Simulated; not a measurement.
# SNb3Na3, a composed functional: a self-consistent calculation at fixed positions

Program: an electronic-structure code (development build), plane waves with its own PAW datasets. The system is an isolated atom, molecule or cluster in a periodic box.

## Input

Lengths are in Å, energies in eV and positions fractional. Keys for the starting density, mixing and convergence are left out.

```yaml
crystal:
  lattice:
    - [11.919096, 0.0, 0.0]
    - [0.0, 12.073841, 0.0]
    - [0.0, 0.0, 11.776918]
  atoms:
    - { symbol: S, position: [0.521866655, 0.466019535, 0.528761543] }
    - { symbol: Nb, position: [0.698588213, 0.505579924, 0.656444504], spin: 1 }
    - { symbol: Na, position: [0.53059044, 0.702451285, 0.488203444] }
    - { symbol: Nb, position: [0.629143765, 0.297548715, 0.471662731], spin: 1 }
    - { symbol: Na, position: [0.470050415, 0.488818335, 0.305050615] }
    - { symbol: Nb, position: [0.464080097, 0.347297892, 0.694949385], spin: 1 }
    - { symbol: Na, position: [0.301411787, 0.542816151, 0.528295962] }
kpoints:
  mp_grid: { grid: [1, 1, 1], shift: [0.0, 0.0, 0.0] }
magnetization:
  spin_polarized: true
scf:
  occupations: { method: fermi_dirac }
hamiltonian:
  pseudopotentials: { kind: paw }
  xc: { exchange: r2scan, correlation: pbesol }
basis:
  ecutwfc: 500
```

## Result

- Free energy: -19078.4455 eV per cell, -2725.4922 eV per atom (its zero depends on the PAW datasets)
- Energy extrapolated to zero smearing: -19078.3970 eV per cell
- Valence electrons: 72
- k-points at the start of the run: 1
- Spin: collinear
- Total spin moment of the cell: about 4.1 μB

Electrons near each atom are the smooth valence density's integral over a sphere (radii in Å: S 1.32, Nb 1.40, Na 1.40). The spheres may overlap, only waves up to 11 Å⁻¹ are summed, and the values aren't ionic charges. The spin moments are the program's own, from other spheres that don't overlap.

| Atom | Electrons | Spin moment, μB |
|---|---|---|
| S 1 | 5.51 | -0.02 |
| Nb 2 | 11.12 | 2.34 |
| Na 3 | 8.16 | -0.02 |
| Nb 4 | 11.16 | 2.10 |
| Na 5 | 8.18 | -0.01 |
| Nb 6 | 11.20 | -2.22 |
| Na 7 | 8.18 | 0.04 |

Long-wave Fourier components of the smooth valence density, as its integral over the cell times exp(-iG·r), in electrons:

| h k l | d, Å | Re | Im |
|---|---|---|---|
| 0 1 0 | 12.074 | -48.4 | -12.7 |
| 1 0 0 | 11.919 | -50.2 | 10.5 |
| 0 0 1 | 11.777 | -49.1 | 13.4 |
| 1 1 0 | 8.482 | 38.0 | 5.96 |
| 1 -1 0 | 8.482 | 25.1 | -14.4 |
| 0 1 1 | 8.431 | 37.8 | -4.54 |
| 0 1 -1 | 8.431 | 24.2 | 15.2 |
| 1 0 1 | 8.377 | 27.6 | -13.2 |
| 1 0 -1 | 8.377 | 38.7 | -1.85 |
| 1 1 1 | 6.883 | -26.5 | -2.94 |
| 1 1 -1 | 6.883 | -26.4 | -1.42 |
| 1 -1 1 | 6.883 | 2.88 | 9.81 |
| 1 -1 -1 | 6.883 | -26.2 | -0.84 |
| 0 2 0 | 6.037 | 10.9 | 10.1 |

A later search on this cell and these settings reached a state 3.7 meV per atom lower, so the state above isn't the ground state.
